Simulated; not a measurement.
# Ce2, PBE: a self-consistent calculation at fixed positions

Program: an electronic-structure code (development build), plane waves with its own PAW datasets. The cell is strained, with displaced atoms. It was generated, and needn't be a real material.

## Input

Lengths are in Å, energies in eV and positions fractional. Keys for the starting density, mixing and convergence are left out.

```yaml
crystal:
  lattice:
    - [1.54512339, 2.99421529, -0.0032575]
    - [1.53847036, -2.99078855, 0.0052581]
    - [-0.00339211, 0.00743679, -5.2218452]
  atoms:
    - { symbol: Ce, position: [0.097235, 0.88305375, 0.74942941] }
    - { symbol: Ce, position: [0.91240304, 0.09923642, 0.25893058] }
kpoints:
  mp_grid: { grid: [7, 7, 4], shift: [0.5, 0.5, 0.0] }
magnetization:
  spin_polarized: false
scf:
  occupations: { method: fermi_dirac }
  lower_state_search: "off"
hamiltonian:
  pseudopotentials: { kind: paw }
  xc: pbe
basis:
  ecutwfc: 420
```

## Result

- Free energy: -13151.1465 eV per cell, -6575.5733 eV per atom (its zero depends on the PAW datasets)
- Energy extrapolated to zero smearing: -13151.0529 eV per cell
- Valence electrons: 24
- k-points at the start of the run: 99
- Spin: not polarised

Electrons near each atom are the smooth valence density's integral over a sphere (radii in Å: Ce 1.40). The spheres may overlap, only waves up to 11 Å⁻¹ are summed, and the values aren't ionic charges.

| Atom | Electrons |
|---|---|
| Ce 1 | 9.78 |
| Ce 2 | 9.78 |

Long-wave Fourier components of the smooth valence density, as its integral over the cell times exp(-iG·r), in electrons:

| h k l | d, Å | Re | Im |
|---|---|---|---|
| 0 0 1 | 5.222 | -0.53 | 0.01 |
| 1 -1 0 | 2.993 | 2.83 | -0.24 |
| 1 0 0 | 2.744 | 6.47 | -0.20 |
| 0 1 0 | 2.739 | 5.99 | 0.33 |
| 0 0 2 | 2.611 | -6.80 | 0.36 |
| 1 -1 1 | 2.600 | 6.31 | -0.71 |
| 1 -1 -1 | 2.593 | -6.44 | 0.39 |
| 1 0 1 | 2.429 | 2.96 | -0.17 |
| 1 0 -1 | 2.429 | -3.28 | 0.01 |
| 0 1 -1 | 2.428 | 3.41 | 0.28 |
| 0 1 1 | 2.423 | -3.70 | -0.11 |
| 1 -1 2 | 1.970 | -0.92 | 0.13 |
| 1 -1 -2 | 1.965 | -0.62 | 0.02 |
| 0 1 -2 | 1.892 | -1.74 | -0.19 |

This state isn't known to be the ground state.
